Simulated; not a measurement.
# Ga15N16, r2SCAN: a self-consistent calculation at fixed positions

Program: an electronic-structure code (development build), plane waves with its own PAW datasets. The cell is a slab in vacuum. It was generated, and needn't be a real material.

## Input

Lengths are in Å, energies in eV and positions fractional. Keys for the starting density, mixing and convergence are left out.

```yaml
crystal:
  lattice:
    - [13.1387732, 0.0, 0.0]
    - [-6.5693866, 11.37851136, 0.0]
    - [0.0, 0.0, 12.0]
  atoms:
    - { symbol: Ga, position: [0.0, 0.25, 0.5] }
    - { symbol: Ga, position: [0.0, 0.5, 0.5] }
    - { symbol: Ga, position: [0.0, 0.75, 0.5] }
    - { symbol: Ga, position: [0.25, 0.0, 0.5] }
    - { symbol: Ga, position: [0.25, 0.25, 0.5] }
    - { symbol: Ga, position: [0.25, 0.5, 0.5] }
    - { symbol: Ga, position: [0.25, 0.75, 0.5] }
    - { symbol: Ga, position: [0.5, 0.0, 0.5] }
    - { symbol: Ga, position: [0.5, 0.25, 0.5] }
    - { symbol: Ga, position: [0.5, 0.5, 0.5] }
    - { symbol: Ga, position: [0.5, 0.75, 0.5] }
    - { symbol: Ga, position: [0.75, 0.0, 0.5] }
    - { symbol: Ga, position: [0.75, 0.25, 0.5] }
    - { symbol: Ga, position: [0.75, 0.5, 0.5] }
    - { symbol: Ga, position: [0.75, 0.75, 0.5] }
    - { symbol: "N", position: [0.087095665, 0.174191331, 0.5], spin: 1.0 }
    - { symbol: "N", position: [0.083333333, 0.416666667, 0.5] }
    - { symbol: "N", position: [0.083333333, 0.666666667, 0.5] }
    - { symbol: "N", position: [0.087095665, 0.912904335, 0.5], spin: 1.0 }
    - { symbol: "N", position: [0.333333333, 0.166666667, 0.5] }
    - { symbol: "N", position: [0.333333333, 0.416666667, 0.5] }
    - { symbol: "N", position: [0.333333333, 0.666666667, 0.5] }
    - { symbol: "N", position: [0.333333333, 0.916666667, 0.5] }
    - { symbol: "N", position: [0.583333333, 0.166666667, 0.5] }
    - { symbol: "N", position: [0.583333333, 0.416666667, 0.5] }
    - { symbol: "N", position: [0.583333333, 0.666666667, 0.5] }
    - { symbol: "N", position: [0.583333333, 0.916666667, 0.5] }
    - { symbol: "N", position: [0.833333333, 0.166666667, 0.5] }
    - { symbol: "N", position: [0.833333333, 0.416666667, 0.5] }
    - { symbol: "N", position: [0.833333333, 0.666666667, 0.5] }
    - { symbol: "N", position: [0.825808669, 0.912904335, 0.5], spin: 1.0 }
kpoints:
  mp_grid: { grid: [2, 2, 1], shift: [0.0, 0.0, 0.0] }
magnetization:
  spin_polarized: true
scf:
  occupations: { method: fermi_dirac }
hamiltonian:
  pseudopotentials: { kind: paw }
  xc: r2scan
basis:
  ecutwfc: 500
```

## Result

- Free energy: -63007.6621 eV per cell, -2032.5052 eV per atom (its zero depends on the PAW datasets)
- Energy extrapolated to zero smearing: -63007.6521 eV per cell
- Valence electrons: 275
- k-points at the start of the run: 4 (the crystal's symmetry wasn't imposed)
- Spin: collinear

Electrons near each atom are the smooth valence density's integral over a sphere (radii in Å: Ga 1.40, N 1.02). The spheres may overlap, only waves up to 11 Å⁻¹ are summed, and the values aren't ionic charges. The spin moments are the program's own, from other spheres that don't overlap.

| Atom | Electrons | Spin moment, μB |
|---|---|---|
| Ga 1 | 12.73 | 0.00 |
| Ga 2 | 12.65 | 0.00 |
| Ga 3 | 12.70 | 0.01 |
| Ga 4 | 12.71 | 0.01 |
| Ga 5 | 12.73 | 0.00 |
| Ga 6 | 12.65 | 0.00 |
| Ga 7 | 12.65 | 0.00 |
| Ga 8 | 12.64 | 0.00 |
| Ga 9 | 12.66 | 0.00 |
| Ga 10 | 12.65 | 0.00 |
| Ga 11 | 12.65 | 0.00 |
| Ga 12 | 12.71 | 0.01 |
| Ga 13 | 12.66 | 0.00 |
| Ga 14 | 12.66 | 0.00 |
| Ga 15 | 12.70 | 0.01 |
| N 16 | 4.71 | 0.64 |
| N 17 | 4.93 | 0.03 |
| N 18 | 4.93 | 0.05 |
| N 19 | 4.70 | 0.61 |
| N 20 | 4.93 | 0.02 |
| N 21 | 4.93 | 0.03 |
| N 22 | 4.93 | 0.01 |
| N 23 | 4.93 | 0.05 |
| N 24 | 4.94 | 0.00 |
| N 25 | 4.94 | 0.00 |
| N 26 | 4.93 | 0.05 |
| N 27 | 4.93 | 0.05 |
| N 28 | 4.93 | 0.02 |
| N 29 | 4.94 | 0.00 |
| N 30 | 4.94 | -0.01 |
| N 31 | 4.70 | 0.61 |

Long-wave Fourier components of the smooth valence density, as the integral over the cell of the density times exp(-iG·r), in electrons:

| h k l | d, Å | Re | Im |
|---|---|---|---|
| 0 0 1 | 12.000 | -267 | 0.00 |
| 1 0 0 | 11.379 | -12.8 | -0.03 |
| 1 -1 0 | 11.379 | -12.8 | 0.03 |
| 0 1 0 | 11.379 | -12.7 | 0.17 |
| 1 0 1 | 8.257 | 12.4 | 0.05 |
| 1 0 -1 | 8.257 | 12.4 | 0.05 |
| 1 -1 1 | 8.257 | 12.4 | -0.05 |
| 1 -1 -1 | 8.257 | 12.4 | -0.05 |
| 0 1 1 | 8.257 | 12.5 | -0.12 |
| 0 1 -1 | 8.257 | 12.5 | -0.12 |
| 2 -1 0 | 6.569 | -12.3 | 0.00 |
| 1 1 0 | 6.569 | -12.2 | 0.10 |
| 1 -2 0 | 6.569 | -12.2 | -0.10 |
| 0 0 2 | 6.000 | 247 | 0.00 |

This state isn't known to be the ground state.
